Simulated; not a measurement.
# CuO, a composed functional: a self-consistent calculation at fixed positions

Program: an electronic-structure code (development build), plane waves with its own PAW datasets. The cell is a known structure type with other elements put in, then strained and with its atoms displaced. It was generated, and needn't be a real material.

## Input

Lengths are in Å, energies in eV and positions fractional. Keys for the starting density, mixing and convergence are left out.

```yaml
crystal:
  lattice:
    - [0.029905, 2.070672, 2.039746]
    - [2.038993, 0.016735, 2.052917]
    - [2.091307, 2.136157, -0.035579]
  atoms:
    - { symbol: Cu, position: [0.010083, 0.010842, 0.022011] }
    - { symbol: O, position: [0.503257, 0.465633, 0.507544] }
kpoints:
  mp_grid: { grid: [8, 7, 7], shift: [0.5, 0.0, 0.5] }
magnetization:
  spin_polarized: true
scf:
  occupations: { method: cold, width: 0.014 }
hamiltonian:
  pseudopotentials: { kind: paw }
  xc: { exchange: pbe, correlation: pbe }
basis:
  ecutwfc: 420
```

## Result

- Free energy: -7190.7385 eV per cell, -3595.3692 eV per atom (its zero depends on the PAW datasets)
- Energy extrapolated to zero smearing: -7190.7385 eV per cell
- Valence electrons: 25
- k-points at the start of the run: 196
- Spin: collinear, with every site's spin moment under 0.01 μB

Electrons near each atom are the smooth valence density's integral over a sphere (radii in Å: Cu 1.40, O 0.95). The spheres may overlap, only waves up to 11 Å⁻¹ are summed, and the values aren't ionic charges.

| Atom | Electrons |
|---|---|
| Cu 1 | 19.04 |
| O 2 | 5.68 |

Long-wave Fourier components of the smooth valence density, as its integral over the cell times exp(-iG·r), in electrons:

| h k l | d, Å | Re | Im |
|---|---|---|---|
| 0 0 1 | 2.448 | 9.17 | -1.62 |
| 1 1 1 | 2.393 | 8.77 | -3.99 |
| 0 1 0 | 2.367 | 9.21 | -1.66 |
| 1 0 0 | 2.348 | 9.09 | -0.73 |
| 1 0 1 | 2.093 | 14.7 | -2.58 |
| 1 1 0 | 2.064 | 14.6 | -0.94 |
| 0 1 1 | 2.049 | 14.4 | -1.88 |
| 1 1 2 | 1.494 | 9.65 | -3.23 |
| 0 1 -1 | 1.487 | 10.2 | 1.05 |
| 1 0 -1 | 1.461 | 10.0 | 0.67 |
| 2 1 1 | 1.453 | 9.48 | -2.50 |
| 1 2 1 | 1.447 | 9.32 | -2.16 |
| 1 -1 0 | 1.436 | 9.74 | -0.34 |
| 1 0 2 | 1.282 | 5.39 | -2.19 |

This state isn't known to be the ground state.
